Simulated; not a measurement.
# Y2C2I2Cd2Mg2As2, r2SCAN: a self-consistent calculation at fixed positions

Program: an electronic-structure code (development build), plane waves with its own PAW datasets. The cell is a stack of two films. It was generated, and needn't be a real material.

## Input

Lengths are in Å, energies in eV and positions fractional. Keys for the starting density, mixing and convergence are left out.

```yaml
crystal:
  lattice:
    - [4.256659, 0.05398, -0.066957]
    - [2.080045, -3.841676, -0.040301]
    - [-0.284558, 0.032417, 18.050926]
  atoms:
    - { symbol: "Y", position: [0.981974, 0.388053, 0.190834] }
    - { symbol: "Y", position: [0.702177, 0.968196, 0.32378] }
    - { symbol: C, position: [0.270584, 0.845173, 0.236462] }
    - { symbol: C, position: [0.460033, 0.471585, 0.277997] }
    - { symbol: I, position: [0.068491, 0.275489, 0.42328] }
    - { symbol: I, position: [0.682975, 0.032337, 0.084951] }
    - { symbol: Cd, position: [0.791446, 0.98695, 0.548228] }
    - { symbol: Cd, position: [0.113524, 0.334384, 0.786473] }
    - { symbol: Mg, position: [0.75908, 0.004528, 0.723304] }
    - { symbol: Mg, position: [0.104707, 0.349146, 0.968653] }
    - { symbol: As, position: [0.111408, 0.331414, 0.615951] }
    - { symbol: As, position: [0.438794, 0.652815, 0.840992] }
kpoints:
  mp_grid: { grid: [5, 5, 1], shift: [0.5, 0.0, 0.5] }
magnetization:
  spin_polarized: false
scf:
  occupations: { method: gaussian, width: 0.2953 }
  lower_state_search: "off"
hamiltonian:
  pseudopotentials: { kind: paw }
  xc: r2scan
basis:
  ecutwfc: 500
```

## Result

- Free energy: -53399.7468 eV per cell, -4449.9789 eV per atom (its zero depends on the PAW datasets)
- Energy extrapolated to zero smearing: -53399.6587 eV per cell
- Valence electrons: 154
- k-points at the start of the run: 13
- Spin: not polarised

Electrons near each atom are the smooth valence density's integral over a sphere (radii in Å: Y 1.40, C 1.06, I 1.40, Cd 1.40, Mg 1.40, As 1.40). The spheres may overlap, only waves up to 11 Å⁻¹ are summed, and the values aren't ionic charges.

| Atom | Electrons |
|---|---|
| Y 1 | 8.94 |
| Y 2 | 9.05 |
| C 3 | 3.72 |
| C 4 | 3.78 |
| I 5 | 15.19 |
| I 6 | 15.17 |
| Cd 7 | 18.64 |
| Cd 8 | 18.91 |
| Mg 9 | 8.77 |
| Mg 10 | 8.64 |
| As 11 | 13.96 |
| As 12 | 13.98 |

Long-wave Fourier components of the smooth valence density, as its integral over the cell times exp(-iG·r), in electrons:

| h k l | d, Å | Re | Im |
|---|---|---|---|
| 0 0 1 | 18.044 | -11.1 | 15.4 |
| 0 0 2 | 9.022 | -9.89 | -2.06 |
| 0 0 3 | 6.015 | -16.8 | -6.59 |
| 0 0 4 | 4.511 | 0.11 | -29.3 |
| 0 1 0 | 3.868 | 8.75 | -35.0 |
| 0 1 -1 | 3.785 | -18.4 | 19.7 |
| 0 1 1 | 3.779 | -8.65 | -1.78 |
| 1 0 0 | 3.768 | 27.4 | 5.28 |
| 1 0 -1 | 3.708 | -30.6 | -15.0 |
| 1 1 0 | 3.688 | -31.2 | 7.14 |
| 1 0 1 | 3.669 | -4.51 | -0.59 |
| 1 1 -1 | 3.635 | 0.76 | 1.49 |
| 0 0 5 | 3.609 | 23.2 | 4.97 |
| 1 1 1 | 3.593 | 5.38 | -11.5 |

This state isn't known to be the ground state.
